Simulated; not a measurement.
# YbCoO3Na3As, r2SCAN: a self-consistent calculation at fixed positions

Program: an electronic-structure code (development build), plane waves with its own PAW datasets. The cell is a stack of two films. It was generated, and needn't be a real material.

## Input

Lengths are in Å, energies in eV and positions fractional. Keys for the starting density, mixing and convergence are left out.

```yaml
crystal:
  lattice:
    - [4.161412, -0.027474, -0.01606]
    - [0.027474, -4.17958, 0.034663]
    - [-0.034866, -0.075254, 9.068594]
  atoms:
    - { symbol: Yb, position: [0.613659, 0.404767, 0.091361] }
    - { symbol: Co, position: [0.149584, 0.862411, 0.254979] }
    - { symbol: O, position: [0.146771, 0.373136, 0.263693] }
    - { symbol: O, position: [0.595063, 0.845987, 0.250482] }
    - { symbol: O, position: [0.137433, 0.88736, 0.084585] }
    - { symbol: Na, position: [0.719984, 0.154754, 0.791022] }
    - { symbol: Na, position: [0.7109, 0.642322, 0.505591] }
    - { symbol: Na, position: [0.224281, 0.147791, 0.490999] }
    - { symbol: As, position: [0.224536, 0.627151, 0.808414] }
kpoints:
  mp_grid: { grid: [4, 4, 2], shift: [0.5, 0.5, 0.5] }
magnetization:
  spin_polarized: false
scf:
  occupations: { method: fermi_dirac }
  lower_state_search: standard
hamiltonian:
  pseudopotentials: { kind: paw }
  xc: r2scan
basis:
  ecutwfc: 500
```

## Result

- Free energy: -29972.8728 eV per cell, -3330.3192 eV per atom (its zero depends on the PAW datasets)
- Energy extrapolated to zero smearing: -29972.7327 eV per cell
- Valence electrons: 101
- k-points at the start of the run: 16
- Spin: not polarised

Electrons near each atom are the smooth valence density's integral over a sphere (radii in Å: Yb 1.40, Co 1.39, O 0.95, Na 1.40, As 1.40). The spheres may overlap, only waves up to 11 Å⁻¹ are summed, and the values aren't ionic charges.

| Atom | Electrons |
|---|---|
| Yb 1 | 21.85 |
| Co 2 | 18.06 |
| O 3 | 5.60 |
| O 4 | 5.64 |
| O 5 | 5.80 |
| Na 6 | 8.37 |
| Na 7 | 8.27 |
| Na 8 | 8.39 |
| As 9 | 13.86 |

Long-wave Fourier components of the smooth valence density, as its integral over the cell times exp(-iG·r), in electrons:

| h k l | d, Å | Re | Im |
|---|---|---|---|
| 0 0 1 | 9.067 | 13.4 | -21.8 |
| 0 0 2 | 4.534 | -15.6 | -8.32 |
| 0 1 0 | 4.179 | -7.87 | 6.39 |
| 1 0 0 | 4.161 | -3.94 | -8.98 |
| 0 1 1 | 3.820 | -6.59 | -10.4 |
| 1 0 -1 | 3.793 | -4.02 | 6.16 |
| 0 1 -1 | 3.771 | -15.5 | 1.58 |
| 1 0 1 | 3.771 | -12.9 | 4.63 |
| 0 1 2 | 3.099 | -17.0 | -5.88 |
| 1 0 -2 | 3.078 | -23.5 | 5.03 |
| 1 0 2 | 3.054 | 2.07 | 25.9 |
| 0 1 -2 | 3.047 | -2.66 | -20.4 |
| 0 0 3 | 3.022 | -26.8 | -9.33 |
| 1 1 0 | 2.968 | 26.2 | -2.03 |

This state isn't known to be the ground state.
